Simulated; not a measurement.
# Br6F2Cs2, a composed functional: a self-consistent calculation at fixed positions

Program: an electronic-structure code (development build), plane waves with its own PAW datasets. The cell is a known structure type with other elements put in, at an estimated volume. It was generated, and needn't be a real material.

## Input

Lengths are in Å, energies in eV and positions fractional. Keys for the starting density, mixing and convergence are left out.

```yaml
crystal:
  lattice:
    - [3.839182, 6.649659, 0.0]
    - [-3.839182, 6.649659, 0.0]
    - [0.0, 0.0, 6.37557]
  atoms:
    - { symbol: Br, position: [0.163, 0.163, 0.25] }
    - { symbol: Br, position: [0.837, 0.326, 0.75] }
    - { symbol: Br, position: [0.674, 0.163, 0.25] }
    - { symbol: Br, position: [0.837, 0.837, 0.75] }
    - { symbol: Br, position: [0.163, 0.674, 0.25] }
    - { symbol: Br, position: [0.326, 0.837, 0.75] }
    - { symbol: F, position: [0.0, 0.0, 0.0] }
    - { symbol: F, position: [0.0, 0.0, 0.5] }
    - { symbol: Cs, position: [0.3333, 0.3334, 0.75] }
    - { symbol: Cs, position: [0.6666, 0.6667, 0.25] }
kpoints:
  mp_grid: { grid: [3, 3, 3], shift: [0.0, 0.0, 0.0] }
magnetization:
  spin_polarized: false
scf:
  occupations: { method: gaussian, width: 0.1955 }
  lower_state_search: "off"
hamiltonian:
  pseudopotentials: { kind: paw }
  xc: { exchange: r2scan, correlation: pbesol }
basis:
  ecutwfc: 500
```

## Result

- Free energy: -29807.4293 eV per cell, -2980.7429 eV per atom (its zero depends on the PAW datasets)
- Energy extrapolated to zero smearing: -29807.2742 eV per cell
- Valence electrons: 74
- k-points at the start of the run: 8
- Spin: not polarised

Electrons near each atom are the smooth valence density's integral over a sphere (radii in Å: Br 1.40, F 0.96, Cs 1.40). The spheres may overlap, only waves up to 11 Å⁻¹ are summed, and the values aren't ionic charges.

| Atom | Electrons |
|---|---|
| Br 1 | 5.82 |
| Br 2 | 5.82 |
| Br 3 | 5.82 |
| Br 4 | 5.82 |
| Br 5 | 5.82 |
| Br 6 | 5.82 |
| F 7 | 6.49 |
| F 8 | 6.49 |
| Cs 9 | 6.68 |
| Cs 10 | 6.68 |

Long-wave Fourier components of the smooth valence density, as its integral over the cell times exp(-iG·r), in electrons:

| h k l | d, Å | Re | Im |
|---|---|---|---|
| 1 1 0 | 6.650 | 13.3 | 0.00 |
| 0 1 0 | 6.650 | 13.3 | 0.00 |
| 1 0 0 | 6.650 | 13.3 | 0.00 |
| 1 1 1 | 4.602 | -1.46 | 0.00 |
| 1 1 -1 | 4.602 | 1.46 | 0.00 |
| 0 1 1 | 4.602 | 1.46 | 0.00 |
| 0 1 -1 | 4.602 | -1.46 | 0.00 |
| 1 0 1 | 4.602 | 1.46 | 0.00 |
| 1 0 -1 | 4.602 | -1.46 | 0.00 |
| 1 2 0 | 3.839 | 12.6 | 0.00 |
| 2 1 0 | 3.839 | 12.6 | 0.00 |
| 1 -1 0 | 3.839 | 12.6 | 0.01 |
| 2 2 0 | 3.325 | -2.27 | 0.00 |
| 0 2 0 | 3.325 | -2.27 | 0.00 |

This state isn't known to be the ground state.
